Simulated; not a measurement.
# Ca2Na2C3O9, PBE: a self-consistent calculation at fixed positions

Program: an electronic-structure code (development build), plane waves with its own PAW datasets. The cell is strained, with displaced atoms. It was generated, and needn't be a real material.

## Input

Lengths are in Å, energies in eV and positions fractional. Keys for the starting density, mixing and convergence are left out.

```yaml
crystal:
  lattice:
    - [-4.912783, 0.002265, 0.003106]
    - [0.000294, -5.473729, 3.527947]
    - [-0.004756, 5.478241, 3.534951]
  atoms:
    - { symbol: Ca, position: [0.488701, 0.76547, 0.20636] }
    - { symbol: Ca, position: [0.516508, 0.191063, 0.751798] }
    - { symbol: Na, position: [0.968376, 0.948287, 0.924395] }
    - { symbol: Na, position: [0.501704, 0.623241, 0.60229] }
    - { symbol: C, position: [0.014592, 0.856761, 0.440409] }
    - { symbol: C, position: [0.996826, 0.459558, 0.842216] }
    - { symbol: O, position: [0.009394, 0.866076, 0.259859] }
    - { symbol: O, position: [0.950181, 0.287581, 0.866586] }
    - { symbol: O, position: [0.772001, 0.869772, 0.574369] }
    - { symbol: O, position: [0.209631, 0.577349, 0.86576] }
    - { symbol: O, position: [0.22964, 0.836687, 0.510473] }
    - { symbol: O, position: [0.773729, 0.555583, 0.865077] }
    - { symbol: C, position: [0.48015, 0.231246, 0.215125] }
    - { symbol: O, position: [0.460727, 0.051504, 0.036364] }
    - { symbol: O, position: [0.491324, 0.193838, 0.385634] }
    - { symbol: O, position: [0.478508, 0.397065, 0.191274] }
kpoints:
  mp_grid: { grid: [4, 3, 3], shift: [0.0, 0.0, 0.5] }
magnetization:
  spin_polarized: false
scf:
  occupations: { method: fermi_dirac }
  lower_state_search: "off"
hamiltonian:
  pseudopotentials: { kind: paw }
  xc: pbe
basis:
  ecutwfc: 420
```

## Result

- Free energy: -12473.3524 eV per cell, -779.5845 eV per atom (its zero depends on the PAW datasets)
- Energy extrapolated to zero smearing: -12473.3524 eV per cell
- Valence electrons: 104
- k-points at the start of the run: 19
- Spin: not polarised

Electrons near each atom are the smooth valence density's integral over a sphere (radii in Å: Ca 1.40, Na 1.40, C 1.06, O 0.95). The spheres may overlap, only waves up to 11 Å⁻¹ are summed, and the values aren't ionic charges.

| Atom | Electrons |
|---|---|
| Ca 1 | 8.56 |
| Ca 2 | 8.57 |
| Na 3 | 8.34 |
| Na 4 | 8.56 |
| C 5 | 6.33 |
| C 6 | 6.58 |
| O 7 | 6.10 |
| O 8 | 6.11 |
| O 9 | 5.81 |
| O 10 | 6.00 |
| O 11 | 6.19 |
| O 12 | 6.09 |
| C 13 | 6.93 |
| O 14 | 6.04 |
| O 15 | 6.07 |
| O 16 | 6.21 |

Long-wave Fourier components of the smooth valence density, as the integral over the cell of the density times exp(-iG·r), in electrons:

| h k l | d, Å | Re | Im |
|---|---|---|---|
| 0 0 1 | 5.939 | 6.10 | 7.01 |
| 0 1 0 | 5.932 | 6.67 | 9.08 |
| 0 1 -1 | 5.476 | -8.72 | -1.62 |
| 1 0 0 | 4.913 | -14.4 | 0.46 |
| 1 0 1 | 3.788 | 2.08 | 13.5 |
| 1 1 0 | 3.785 | 8.91 | 11.3 |
| 1 -1 0 | 3.783 | 4.25 | -10.5 |
| 1 0 -1 | 3.783 | 16.0 | -10.3 |
| 1 -1 1 | 3.659 | -12.8 | -3.92 |
| 1 1 -1 | 3.655 | -10.2 | 1.35 |
| 0 1 1 | 3.531 | 0.11 | -18.9 |
| 0 1 -2 | 3.245 | 0.70 | 10.6 |
| 0 2 -1 | 3.241 | 0.52 | -12.4 |
| 0 0 2 | 2.970 | -3.32 | 7.90 |

This state isn't known to be the ground state.
